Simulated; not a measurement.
# TeO2Tb2, a composed functional: a self-consistent calculation at fixed positions

Program: an electronic-structure code (development build), plane waves with its own PAW datasets. The cell matches entry 1522152 of the Crystallography Open Database, at 0.978 times its volume per atom.

## Input

Lengths are in Å, energies in eV and positions fractional. Keys for the starting density, mixing and convergence are left out.

```yaml
crystal:
  lattice:
    - [0.0, 3.910069, 0.0]
    - [3.910069, 0.0, 0.0]
    - [1.955034, 1.955034, -6.181421]
  atoms:
    - { symbol: Te, position: [0.0, 0.0, 0.0] }
    - { symbol: O, position: [0.25, 0.75, 0.5] }
    - { symbol: O, position: [0.75, 0.25, 0.5] }
    - { symbol: Tb, position: [0.33894, 0.33894, 0.32212] }
    - { symbol: Tb, position: [0.66106, 0.66106, 0.67788] }
kpoints:
  mp_grid: { grid: [5, 5, 3], shift: [0.5, 0.5, 0.0] }
magnetization:
  spin_polarized: false
scf:
  occupations: { method: fermi_dirac }
  lower_state_search: "off"
hamiltonian:
  pseudopotentials: { kind: paw }
  xc:
    exchange: { pbe: { weight: 1.0, kappa: 0.715, mu: 0.1172 } }
    correlation: pbe
basis:
  ecutwfc: 420
```

## Result

- Free energy: -27632.7929 eV per cell, -5526.5586 eV per atom (its zero depends on the PAW datasets)
- Energy extrapolated to zero smearing: -27632.0625 eV per cell
- Valence electrons: 66
- k-points at the start of the run: 24
- Spin: not polarised

Electrons near each atom are the smooth valence density's integral over a sphere (radii in Å: Te 1.40, O 0.95, Tb 1.40). The spheres may overlap, only waves up to 11 Å⁻¹ are summed, and the values aren't ionic charges.

| Atom | Electrons |
|---|---|
| Te 1 | 14.11 |
| O 2 | 5.69 |
| O 3 | 5.69 |
| Tb 4 | 17.00 |
| Tb 5 | 17.00 |

Long-wave Fourier components of the smooth valence density, as its integral over the cell times exp(-iG·r), in electrons:

| h k l | d, Å | Re | Im |
|---|---|---|---|
| 0 0 1 | 6.181 | -11.9 | 0.00 |
| 0 1 0 | 3.728 | -3.08 | 0.00 |
| 0 1 1 | 3.728 | -3.08 | 0.00 |
| 1 0 0 | 3.728 | -3.08 | 0.00 |
| 1 0 1 | 3.728 | -3.08 | 0.00 |
| 0 0 2 | 3.091 | 4.12 | 0.00 |
| 0 1 2 | 2.837 | 31.0 | 0.00 |
| 0 1 -1 | 2.837 | 31.0 | 0.00 |
| 1 0 2 | 2.837 | 31.0 | 0.00 |
| 1 0 -1 | 2.837 | 31.0 | 0.00 |
| 1 1 1 | 2.765 | 21.9 | 0.00 |
| 1 -1 0 | 2.765 | 21.9 | 0.00 |
| 1 1 0 | 2.524 | 7.00 | 0.00 |
| 1 1 2 | 2.524 | 7.00 | 0.00 |

This state isn't known to be the ground state.
